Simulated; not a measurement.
# Sr2InNbO6, a composed functional: a self-consistent calculation at fixed positions

Program: an electronic-structure code (development build), plane waves with its own PAW datasets. The cell is a known structure type with other elements put in, at an estimated volume. It was generated, and needn't be a real material.

## Input

Lengths are in Å, energies in eV and positions fractional. Keys for the starting density, mixing and convergence are left out.

```yaml
crystal:
  lattice:
    - [0.0, 4.126272, 4.126272]
    - [4.126272, 0.0, 4.126272]
    - [4.126272, 4.126272, 0.0]
  atoms:
    - { symbol: Sr, position: [0.25, 0.25, 0.25] }
    - { symbol: Sr, position: [0.75, 0.75, 0.75] }
    - { symbol: In, position: [0.0, 0.0, 0.0] }
    - { symbol: Nb, position: [0.5, 0.5, 0.5] }
    - { symbol: O, position: [0.7451, 0.2549, 0.2549] }
    - { symbol: O, position: [0.2549, 0.7451, 0.2549] }
    - { symbol: O, position: [0.2549, 0.7451, 0.7451] }
    - { symbol: O, position: [0.7451, 0.2549, 0.7451] }
    - { symbol: O, position: [0.2549, 0.2549, 0.7451] }
    - { symbol: O, position: [0.7451, 0.7451, 0.2549] }
kpoints:
  mp_grid: { grid: [2, 2, 2], shift: [0, 0, 0] }
magnetization:
  spin_polarized: false
scf:
  occupations: { method: fermi_dirac }
hamiltonian:
  pseudopotentials: { kind: paw }
  xc:
    exchange: pbe
    correlation: pbe
    exx: { coeff: 0.435, omega: 0.16 }
basis:
  ecutwfc: 420
```

## Result

The hybrid ran on the mesh above. Its free energy and density were then corrected to a 4×4×4 mesh, by adding the change that a PBE run showed between the two meshes.

- Free energy: -20671.9982 eV per cell, -2067.1998 eV per atom (its zero depends on the PAW datasets)
- Valence electrons: 82
- k-points at the start of the run: 3
- Spin: not polarised

Electrons near each atom are the smooth valence density's integral over a sphere (radii in Å: Sr 1.40, In 1.40, Nb 1.40, O 0.95). The spheres may overlap, only waves up to 11 Å⁻¹ are summed, and the values aren't ionic charges.

| Atom | Electrons |
|---|---|
| Sr 1 | 7.91 |
| Sr 2 | 7.91 |
| In 3 | 11.85 |
| Nb 4 | 11.65 |
| O 5 | 5.77 |
| O 6 | 5.77 |
| O 7 | 5.77 |
| O 8 | 5.77 |
| O 9 | 5.77 |
| O 10 | 5.77 |

Long-wave Fourier components of the smooth valence density, as its integral over the cell times exp(-iG·r), in electrons:

| h k l | d, Å | Re | Im |
|---|---|---|---|
| 0 0 1 | 4.765 | -0.40 | 0.00 |
| 0 1 0 | 4.765 | -0.40 | 0.00 |
| 1 0 0 | 4.765 | -0.40 | 0.00 |
| 1 1 1 | 4.765 | -0.40 | 0.00 |
| 0 1 1 | 4.126 | 16.1 | 0.00 |
| 1 0 1 | 4.126 | 16.1 | 0.00 |
| 1 1 0 | 4.126 | 16.1 | 0.00 |
| 1 2 1 | 2.918 | 13.6 | 0.00 |
| 2 1 1 | 2.918 | 13.6 | 0.00 |
| 0 1 -1 | 2.918 | 13.6 | 0.00 |
| 1 0 -1 | 2.918 | 13.6 | 0.00 |
| 1 1 2 | 2.918 | 13.6 | 0.00 |
| 1 -1 0 | 2.918 | 13.6 | 0.00 |
| 0 1 2 | 2.488 | 1.44 | 0.00 |

This state isn't known to be the ground state.
